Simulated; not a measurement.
# Ti4O6, r2SCAN: a self-consistent calculation at fixed positions

Program: an electronic-structure code (development build), plane waves with its own PAW datasets. The cell is strained, with displaced atoms. It was generated, and needn't be a real material.

## Input

Lengths are in Å, energies in eV and positions fractional. Keys for the starting density, mixing and convergence are left out.

```yaml
crystal:
  lattice:
    - [5.37982565, 0.07593701, -0.01847822]
    - [3.00700279, 4.58591432, 0.02815101]
    - [2.95145033, 1.68440457, 4.37959993]
  atoms:
    - { symbol: Ti, position: [0.08362475, 0.10674052, 0.10725013], spin: 1.0 }
    - { symbol: Ti, position: [0.39992606, 0.40480681, 0.40190167], spin: 1.0 }
    - { symbol: Ti, position: [0.91896656, 0.88591524, 0.90935543], spin: 1.0 }
    - { symbol: Ti, position: [0.60385357, 0.59950931, 0.59558419], spin: 1.0 }
    - { symbol: O, position: [0.70415859, 0.79966948, 0.24166113], spin: 0.0 }
    - { symbol: O, position: [0.24223434, 0.71445381, 0.79513243], spin: 0.0 }
    - { symbol: O, position: [0.81500595, 0.2324613, 0.70171725], spin: 0.0 }
    - { symbol: O, position: [0.30827635, 0.21178139, 0.7357551], spin: 0.0 }
    - { symbol: O, position: [0.74076987, 0.30678472, 0.18930376], spin: 0.0 }
    - { symbol: O, position: [0.20189826, 0.74091614, 0.29785208], spin: 0.0 }
kpoints:
  mp_grid: { grid: [4, 4, 4], shift: [0.0, 0.0, 0.0] }
magnetization:
  spin_polarized: true
scf:
  occupations: { method: tetrahedron }
hamiltonian:
  pseudopotentials: { kind: paw }
  xc: r2scan
basis:
  ecutwfc: 500
```

## Result

- Free energy: -13413.7156 eV per cell, -1341.3716 eV per atom (its zero depends on the PAW datasets)
- Valence electrons: 84
- k-points at the start of the run: 36
- Spin: collinear
- Total spin moment of the cell: about 0.0 μB

Electrons near each atom are the smooth valence density's integral over a sphere (radii in Å: Ti 1.40, O 0.95). The spheres may overlap, only waves up to 11 Å⁻¹ are summed, and the values aren't ionic charges. The spin moments are the program's own, from other spheres that don't overlap.

| Atom | Electrons | Spin moment, μB |
|---|---|---|
| Ti 1 | 14.85 | -0.03 |
| Ti 2 | 16.18 | 0.03 |
| Ti 3 | 16.41 | 0.03 |
| Ti 4 | 14.70 | -0.04 |
| O 5 | 6.33 | 0.00 |
| O 6 | 6.63 | 0.00 |
| O 7 | 6.31 | 0.00 |
| O 8 | 6.27 | 0.00 |
| O 9 | 6.50 | 0.00 |
| O 10 | 6.45 | 0.00 |

Long-wave Fourier components of the smooth valence density, as its integral over the cell times exp(-iG·r), in electrons:

| h k l | d, Å | Re | Im |
|---|---|---|---|
| 1 1 1 | 4.569 | 0.94 | 0.12 |
| 0 0 1 | 4.376 | -0.06 | -0.73 |
| 0 1 0 | 4.241 | -0.73 | 0.60 |
| 1 0 0 | 4.213 | 1.45 | -0.01 |
| 0 1 1 | 3.802 | 19.6 | 1.25 |
| 1 1 0 | 3.788 | 20.7 | 0.92 |
| 1 0 1 | 3.697 | 21.5 | 1.41 |
| 1 1 2 | 2.768 | -28.8 | 0.73 |
| 1 2 1 | 2.734 | -29.7 | 2.15 |
| 2 1 1 | 2.680 | -27.3 | 2.08 |
| 1 0 -1 | 2.635 | 17.5 | 0.79 |
| 0 1 -1 | 2.613 | 17.3 | 0.12 |
| 1 -1 0 | 2.547 | 17.2 | -0.29 |
| 1 2 2 | 2.371 | -0.95 | 0.29 |

This state isn't known to be the ground state.
